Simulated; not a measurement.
# CdH2Pt6, a composed functional: a self-consistent calculation at fixed positions

Program: an electronic-structure code (development build), plane waves with its own PAW datasets. The cell is a known structure type with other elements put in, at an estimated volume. It was generated, and needn't be a real material.

## Input

Lengths are in Å, energies in eV and positions fractional. Keys for the starting density, mixing and convergence are left out.

```yaml
crystal:
  lattice:
    - [5.12214, 0.0, 0.0]
    - [-2.56107, 4.435905, 0.0]
    - [0.0, 0.0, 5.163631]
  atoms:
    - { symbol: Cd, position: [0.0, 0.0, 0.0] }
    - { symbol: H, position: [0.33333, 0.66667, 0.5] }
    - { symbol: H, position: [0.66667, 0.33333, 0.5] }
    - { symbol: Pt, position: [0.6243, 0.0, 0.2913] }
    - { symbol: Pt, position: [0.0, 0.6243, 0.2913] }
    - { symbol: Pt, position: [0.3757, 0.3757, 0.2913] }
    - { symbol: Pt, position: [0.0, 0.3757, 0.7087] }
    - { symbol: Pt, position: [0.3757, 0.0, 0.7087] }
    - { symbol: Pt, position: [0.6243, 0.6243, 0.7087] }
kpoints:
  mp_grid: { grid: [4, 4, 4], shift: [0.0, 0.0, 0.0] }
magnetization:
  spin_polarized: false
scf:
  occupations: { method: fermi_dirac, width: 0.106 }
  lower_state_search: "off"
hamiltonian:
  pseudopotentials: { kind: paw }
  xc: { exchange: { b88: 0.24, slater: 0.76 }, correlation: pbesol }
basis:
  ecutwfc: 420
```

## Result

- Free energy: -81754.6673 eV per cell, -9083.8519 eV per atom (its zero depends on the PAW datasets)
- Energy extrapolated to zero smearing: -81754.5398 eV per cell
- Valence electrons: 130
- k-points at the start of the run: 13
- Spin: not polarised

Electrons near each atom are the smooth valence density's integral over a sphere (radii in Å: Cd 1.40, H 0.66, Pt 1.40). The spheres may overlap, only waves up to 11 Å⁻¹ are summed, and the values aren't ionic charges.

| Atom | Electrons |
|---|---|
| Cd 1 | 19.70 |
| H 2 | 0.69 |
| H 3 | 0.69 |
| Pt 4 | 17.18 |
| Pt 5 | 17.18 |
| Pt 6 | 17.18 |
| Pt 7 | 17.18 |
| Pt 8 | 17.18 |
| Pt 9 | 17.18 |

Long-wave Fourier components of the smooth valence density, as its integral over the cell times exp(-iG·r), in electrons:

| h k l | d, Å | Re | Im |
|---|---|---|---|
| 0 0 1 | 5.164 | -7.43 | 0.00 |
| 0 1 0 | 4.436 | 3.78 | 0.00 |
| 1 0 0 | 4.436 | 3.78 | 0.00 |
| 1 -1 0 | 4.436 | 3.78 | 0.00 |
| 0 1 1 | 3.365 | 17.5 | 0.00 |
| 0 1 -1 | 3.365 | 17.5 | 0.00 |
| 1 0 1 | 3.365 | 17.5 | 0.00 |
| 1 0 -1 | 3.365 | 17.5 | 0.00 |
| 1 -1 1 | 3.365 | 17.5 | 0.00 |
| 1 -1 -1 | 3.365 | 17.5 | 0.00 |
| 0 0 2 | 2.582 | -35.0 | 0.00 |
| 1 1 0 | 2.561 | -12.9 | 0.00 |
| 1 -2 0 | 2.561 | -12.9 | 0.00 |
| 2 -1 0 | 2.561 | -12.9 | 0.00 |

This state isn't known to be the ground state.
